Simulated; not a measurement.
# Ir2Mo2, PBE: a self-consistent calculation at fixed positions

Program: an electronic-structure code (development build), plane waves with its own PAW datasets. The cell matches entry 1523679 of the Crystallography Open Database, at 1.007 times its volume per atom.

## Input

Lengths are in Å, energies in eV and positions fractional. Keys for the starting density, mixing and convergence are left out.

```yaml
crystal:
  lattice:
    - [4.438678, 0.0, 0.0]
    - [0.0, 2.758014, 0.0]
    - [0.0, 0.0, 4.814497]
  atoms:
    - { symbol: Ir, position: [0.25, 0.5, 0.667] }
    - { symbol: Ir, position: [0.75, 0.5, 0.333] }
    - { symbol: Mo, position: [0.25, 0.0, 0.167] }
    - { symbol: Mo, position: [0.75, 0.0, 0.833] }
kpoints:
  mp_grid: { grid: [4, 6, 4], shift: [0.0, 0.5, 0.5] }
magnetization:
  spin_polarized: false
scf:
  occupations: { method: fermi_dirac }
  lower_state_search: "off"
hamiltonian:
  pseudopotentials: { kind: paw }
  xc: pbe
basis:
  ecutwfc: 420
```

## Result

- Free energy: -33783.9326 eV per cell, -8445.9832 eV per atom (its zero depends on the PAW datasets)
- Energy extrapolated to zero smearing: -33783.8823 eV per cell
- Valence electrons: 62
- k-points at the start of the run: 18
- Spin: not polarised

Electrons near each atom are the smooth valence density's integral over a sphere (radii in Å: Ir 1.40, Mo 1.40). The spheres may overlap, only waves up to 11 Å⁻¹ are summed, and the values aren't ionic charges.

| Atom | Electrons |
|---|---|
| Ir 1 | 16.23 |
| Ir 2 | 16.23 |
| Mo 3 | 12.91 |
| Mo 4 | 12.91 |

Long-wave Fourier components of the smooth valence density, as its integral over the cell times exp(-iG·r), in electrons:

| h k l | d, Å | Re | Im |
|---|---|---|---|
| 0 0 1 | 4.814 | -2.70 | 0.00 |
| 1 0 1 | 3.263 | 4.10 | 0.00 |
| 1 0 -1 | 3.263 | -4.10 | 0.00 |
| 0 1 0 | 2.758 | -4.13 | 0.00 |
| 0 0 2 | 2.407 | -13.6 | 0.00 |
| 0 1 1 | 2.393 | 13.3 | 0.00 |
| 0 1 -1 | 2.393 | 13.3 | 0.00 |
| 2 0 0 | 2.219 | -23.7 | 0.00 |
| 1 0 2 | 2.116 | -19.0 | 0.00 |
| 1 0 -2 | 2.116 | 19.0 | 0.00 |
| 1 1 1 | 2.107 | -18.9 | 0.00 |
| 1 1 -1 | 2.107 | 18.9 | 0.00 |
| 1 -1 1 | 2.107 | -18.9 | 0.00 |
| 1 -1 -1 | 2.107 | 18.9 | 0.00 |

This state isn't known to be the ground state.
